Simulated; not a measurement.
# ReF6Rb2, PBE: a self-consistent calculation at fixed positions

Program: an electronic-structure code (development build), plane waves with its own PAW datasets. The cell is strained, with displaced atoms. It was generated, and needn't be a real material.

## Input

Lengths are in Å, energies in eV and positions fractional. Keys for the starting density, mixing and convergence are left out.

```yaml
crystal:
  lattice:
    - [2.897065, 5.198731, 0.081543]
    - [-2.970102, 5.240899, 0.152136]
    - [-0.055574, 0.106212, 4.645342]
  atoms:
    - { symbol: Re, position: [0.002067, 0.99958, 0.015551] }
    - { symbol: F, position: [0.315283, 0.827218, 0.258119] }
    - { symbol: F, position: [0.866356, 0.313207, 0.26033] }
    - { symbol: F, position: [0.839407, 0.837641, 0.231688] }
    - { symbol: F, position: [0.157183, 0.187969, 0.821545] }
    - { symbol: F, position: [0.17633, 0.640861, 0.750547] }
    - { symbol: F, position: [0.667074, 0.207423, 0.743254] }
    - { symbol: Rb, position: [0.335867, 0.32561, 0.317919] }
    - { symbol: Rb, position: [0.670364, 0.680224, 0.689783] }
kpoints:
  mp_grid: { grid: [4, 4, 4], shift: [0.5, 0.5, 0.5] }
magnetization:
  spin_polarized: false
scf:
  occupations: { method: fermi_dirac }
  lower_state_search: "off"
hamiltonian:
  pseudopotentials: { kind: paw }
  xc: pbe
basis:
  ecutwfc: 420
```

## Result

- Free energy: -22256.5868 eV per cell, -2472.9541 eV per atom (its zero depends on the PAW datasets)
- Energy extrapolated to zero smearing: -22256.3943 eV per cell
- Valence electrons: 75
- k-points at the start of the run: 32
- Spin: not polarised

Electrons near each atom are the smooth valence density's integral over a sphere (radii in Å: Re 1.40, F 0.96, Rb 1.40). The spheres may overlap, only waves up to 11 Å⁻¹ are summed, and the values aren't ionic charges.

| Atom | Electrons |
|---|---|
| Re 1 | 13.74 |
| F 2 | 6.72 |
| F 3 | 6.69 |
| F 4 | 6.73 |
| F 5 | 6.72 |
| F 6 | 6.65 |
| F 7 | 6.67 |
| Rb 8 | 7.50 |
| Rb 9 | 7.48 |

Long-wave Fourier components of the smooth valence density, as its integral over the cell times exp(-iG·r), in electrons:

| h k l | d, Å | Re | Im |
|---|---|---|---|
| 1 1 0 | 5.215 | 11.9 | 0.28 |
| 0 1 0 | 5.142 | 9.72 | -1.86 |
| 1 0 0 | 5.084 | 13.5 | -1.29 |
| 0 0 1 | 4.641 | 8.64 | -1.43 |
| 1 1 1 | 3.547 | 6.94 | -2.71 |
| 0 1 1 | 3.521 | 14.6 | -5.74 |
| 1 0 1 | 3.430 | 13.3 | -4.59 |
| 1 0 -1 | 3.425 | 12.0 | 1.05 |
| 1 1 -1 | 3.392 | 11.2 | -0.22 |
| 0 1 -1 | 3.374 | 9.15 | 3.15 |
| 1 2 0 | 3.009 | 4.94 | -2.25 |
| 2 1 0 | 2.974 | 5.50 | -1.36 |
| 1 -1 0 | 2.933 | 5.60 | 2.06 |
| 2 2 0 | 2.608 | -8.15 | 0.73 |

This state isn't known to be the ground state.
